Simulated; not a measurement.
# B2Ni3Hf, PBE: a self-consistent calculation at fixed positions

Program: an electronic-structure code (development build), plane waves with its own PAW datasets. The cell is a known structure type with other elements put in, then strained and with its atoms displaced. It was generated, and needn't be a real material.

## Input

Lengths are in Å, energies in eV and positions fractional. Keys for the starting density, mixing and convergence are left out.

```yaml
crystal:
  lattice:
    - [2.305147, 4.125951, -0.026686]
    - [-2.491749, 4.233685, 0.006744]
    - [-0.020969, -0.007222, 3.069263]
  atoms:
    - { symbol: B, position: [0.337466, 0.288817, 0.083567] }
    - { symbol: B, position: [0.717598, 0.639337, 0.022247] }
    - { symbol: Ni, position: [0.484747, 0.514615, 0.567321] }
    - { symbol: Ni, position: [0.520349, 0.010557, 0.501884] }
    - { symbol: Ni, position: [0.021347, 0.467577, 0.453213] }
    - { symbol: Hf, position: [0.992294, 0.048727, 0.934183] }
kpoints:
  mp_grid: { grid: [5, 4, 6], shift: [0.0, 0.0, 0.5] }
magnetization:
  spin_polarized: false
scf:
  occupations: { method: fermi_dirac }
  lower_state_search: "off"
hamiltonian:
  pseudopotentials: { kind: paw }
  xc: pbe
basis:
  ecutwfc: 420
```

## Result

- Free energy: -33553.1307 eV per cell, -5592.1885 eV per atom (its zero depends on the PAW datasets)
- Energy extrapolated to zero smearing: -33553.0557 eV per cell
- Valence electrons: 86
- k-points at the start of the run: 60
- Spin: not polarised

Electrons near each atom are the smooth valence density's integral over a sphere (radii in Å: B 1.15, Ni 1.38, Hf 1.40). The spheres may overlap, only waves up to 11 Å⁻¹ are summed, and the values aren't ionic charges.

| Atom | Electrons |
|---|---|
| B 1 | 3.67 |
| B 2 | 3.18 |
| Ni 3 | 18.32 |
| Ni 4 | 18.67 |
| Ni 5 | 18.99 |
| Hf 6 | 24.20 |

Long-wave Fourier components of the smooth valence density, as its integral over the cell times exp(-iG·r), in electrons:

| h k l | d, Å | Re | Im |
|---|---|---|---|
| 0 1 0 | 4.240 | 2.93 | -9.49 |
| 1 1 0 | 4.177 | 2.28 | -3.47 |
| 1 0 0 | 4.079 | 3.80 | -0.32 |
| 0 0 1 | 3.069 | -20.7 | 7.91 |
| 0 1 1 | 2.498 | 23.0 | 2.54 |
| 1 1 -1 | 2.479 | 23.1 | -20.1 |
| 0 1 -1 | 2.475 | 22.4 | -6.66 |
| 1 0 -1 | 2.470 | 25.3 | 4.35 |
| 1 1 1 | 2.467 | 26.0 | 9.52 |
| 1 2 0 | 2.456 | 2.13 | 0.08 |
| 1 0 1 | 2.436 | 23.8 | -0.47 |
| 1 -1 0 | 2.397 | 3.79 | 11.3 |
| 2 1 0 | 2.362 | 3.26 | -7.34 |
| 0 2 0 | 2.120 | 41.6 | -6.90 |

This state isn't known to be the ground state.
